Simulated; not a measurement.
# Sb6Pt2, r2SCAN: a self-consistent calculation at fixed positions

Program: an electronic-structure code (development build), plane waves with its own PAW datasets. The cell is a known structure type with other elements put in, at an estimated volume. It was generated, and needn't be a real material.

## Input

Lengths are in Å, energies in eV and positions fractional. Keys for the starting density, mixing and convergence are left out.

```yaml
crystal:
  lattice:
    - [5.837277, 0.0, 0.0]
    - [0.0, 5.837277, 0.0]
    - [0.0, 0.0, 5.837277]
  atoms:
    - { symbol: Sb, position: [0.25, 0.0, 0.5] }
    - { symbol: Sb, position: [0.5, 0.75, 0.0] }
    - { symbol: Sb, position: [0.75, 0.0, 0.5] }
    - { symbol: Sb, position: [0.5, 0.25, 0.0] }
    - { symbol: Sb, position: [0.0, 0.5, 0.75] }
    - { symbol: Sb, position: [0.0, 0.5, 0.25] }
    - { symbol: Pt, position: [0.0, 0.0, 0.0] }
    - { symbol: Pt, position: [0.5, 0.5, 0.5] }
kpoints:
  mp_grid: { grid: [3, 3, 3], shift: [0.0, 0.0, 0.0] }
magnetization:
  spin_polarized: false
scf:
  occupations: { method: cold, width: 0.0313 }
  lower_state_search: "off"
hamiltonian:
  pseudopotentials: { kind: paw }
  xc: r2scan
basis:
  ecutwfc: 500
```

## Result

- Free energy: -64065.0174 eV per cell, -8008.1272 eV per atom (its zero depends on the PAW datasets)
- Energy extrapolated to zero smearing: -64065.0164 eV per cell
- Valence electrons: 126
- k-points at the start of the run: 4
- Spin: not polarised

Electrons near each atom are the smooth valence density's integral over a sphere (radii in Å: Sb 1.40, Pt 1.40). The spheres may overlap, only waves up to 11 Å⁻¹ are summed, and the values aren't ionic charges.

| Atom | Electrons |
|---|---|
| Sb 1 | 12.94 |
| Sb 2 | 12.94 |
| Sb 3 | 12.94 |
| Sb 4 | 12.94 |
| Sb 5 | 12.94 |
| Sb 6 | 12.94 |
| Pt 7 | 16.74 |
| Pt 8 | 16.74 |

Long-wave Fourier components of the smooth valence density, as its integral over the cell times exp(-iG·r), in electrons:

| h k l | d, Å | Re | Im |
|---|---|---|---|
| 0 1 1 | 4.128 | 5.49 | 0.00 |
| 0 1 -1 | 4.128 | 5.49 | 0.00 |
| 1 0 1 | 4.128 | 5.49 | 0.00 |
| 1 0 -1 | 4.128 | 5.49 | 0.00 |
| 1 1 0 | 4.128 | 5.49 | 0.00 |
| 1 -1 0 | 4.128 | 5.49 | 0.00 |
| 0 0 2 | 2.919 | 38.6 | 0.00 |
| 0 2 0 | 2.919 | 38.6 | 0.00 |
| 2 0 0 | 2.919 | 38.6 | 0.00 |
| 0 1 2 | 2.611 | 31.1 | 0.00 |
| 0 1 -2 | 2.611 | 31.1 | 0.00 |
| 0 2 1 | 2.611 | -31.1 | 0.00 |
| 0 2 -1 | 2.611 | -31.1 | 0.00 |
| 1 0 2 | 2.611 | -31.1 | 0.00 |

This state isn't known to be the ground state.
